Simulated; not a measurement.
# Br8PdGa2, PBE: a self-consistent calculation at fixed positions

Program: an electronic-structure code (development build), plane waves with its own PAW datasets. The cell is strained, with displaced atoms. It was generated, and needn't be a real material.

## Input

Lengths are in Å, energies in eV and positions fractional. Keys for the starting density, mixing and convergence are left out.

```yaml
crystal:
  lattice:
    - [6.263694, 3.823347, 0.271271]
    - [6.301846, -3.883202, 0.179147]
    - [0.301972, -0.084708, -7.079553]
  atoms:
    - { symbol: Br, position: [0.333745, 0.902793, 0.84469] }
    - { symbol: Br, position: [0.093873, 0.675937, 0.153772] }
    - { symbol: Br, position: [0.66512, 0.101663, 0.150723] }
    - { symbol: Br, position: [0.90121, 0.332753, 0.848658] }
    - { symbol: Br, position: [0.391779, 0.389873, 0.701824] }
    - { symbol: Br, position: [0.61025, 0.61224, 0.295377] }
    - { symbol: Pd, position: [0.99822, 0.000464, 0.993271] }
    - { symbol: Br, position: [0.160635, 0.172478, 0.365407] }
    - { symbol: Br, position: [0.839691, 0.825014, 0.63414] }
    - { symbol: Ga, position: [0.213231, 0.206486, 0.670559] }
    - { symbol: Ga, position: [0.791997, 0.782871, 0.335421] }
kpoints:
  mp_grid: { grid: [3, 3, 3], shift: [0.0, 0.0, 0.0] }
magnetization:
  spin_polarized: false
scf:
  occupations: { method: fermi_dirac }
  lower_state_search: "off"
hamiltonian:
  pseudopotentials: { kind: paw }
  xc: pbe
basis:
  ecutwfc: 420
```

## Result

- Free energy: -36811.5072 eV per cell, -3346.5007 eV per atom (its zero depends on the PAW datasets)
- Energy extrapolated to zero smearing: -36811.5060 eV per cell
- Valence electrons: 100
- k-points at the start of the run: 14
- Spin: not polarised

Electrons near each atom are the smooth valence density's integral over a sphere (radii in Å: Br 1.40, Pd 1.40, Ga 1.40). The spheres may overlap, only waves up to 11 Å⁻¹ are summed, and the values aren't ionic charges.

| Atom | Electrons |
|---|---|
| Br 1 | 6.12 |
| Br 2 | 6.13 |
| Br 3 | 6.08 |
| Br 4 | 6.12 |
| Br 5 | 6.11 |
| Br 6 | 6.13 |
| Pd 7 | 17.30 |
| Br 8 | 6.14 |
| Br 9 | 6.17 |
| Ga 10 | 12.37 |
| Ga 11 | 12.40 |

Long-wave Fourier components of the smooth valence density, as its integral over the cell times exp(-iG·r), in electrons:

| h k l | d, Å | Re | Im |
|---|---|---|---|
| 0 0 1 | 7.084 | 6.79 | 0.91 |
| 0 1 0 | 6.596 | 22.1 | 0.22 |
| 1 0 0 | 6.543 | 22.8 | 0.27 |
| 1 1 0 | 6.287 | -5.70 | -0.29 |
| 0 1 1 | 4.886 | 33.9 | 0.57 |
| 1 0 -1 | 4.848 | -7.69 | -0.13 |
| 0 1 -1 | 4.771 | -6.83 | -1.73 |
| 1 0 1 | 4.766 | 33.1 | 0.34 |
| 1 1 1 | 4.718 | 36.8 | 0.61 |
| 1 1 -1 | 4.687 | 19.1 | -0.40 |
| 1 -1 0 | 3.852 | 35.4 | -1.32 |
| 1 2 0 | 3.696 | -5.71 | -0.65 |
| 2 1 0 | 3.668 | -5.75 | 0.19 |
| 0 0 2 | 3.542 | -8.86 | 1.31 |

This state isn't known to be the ground state.
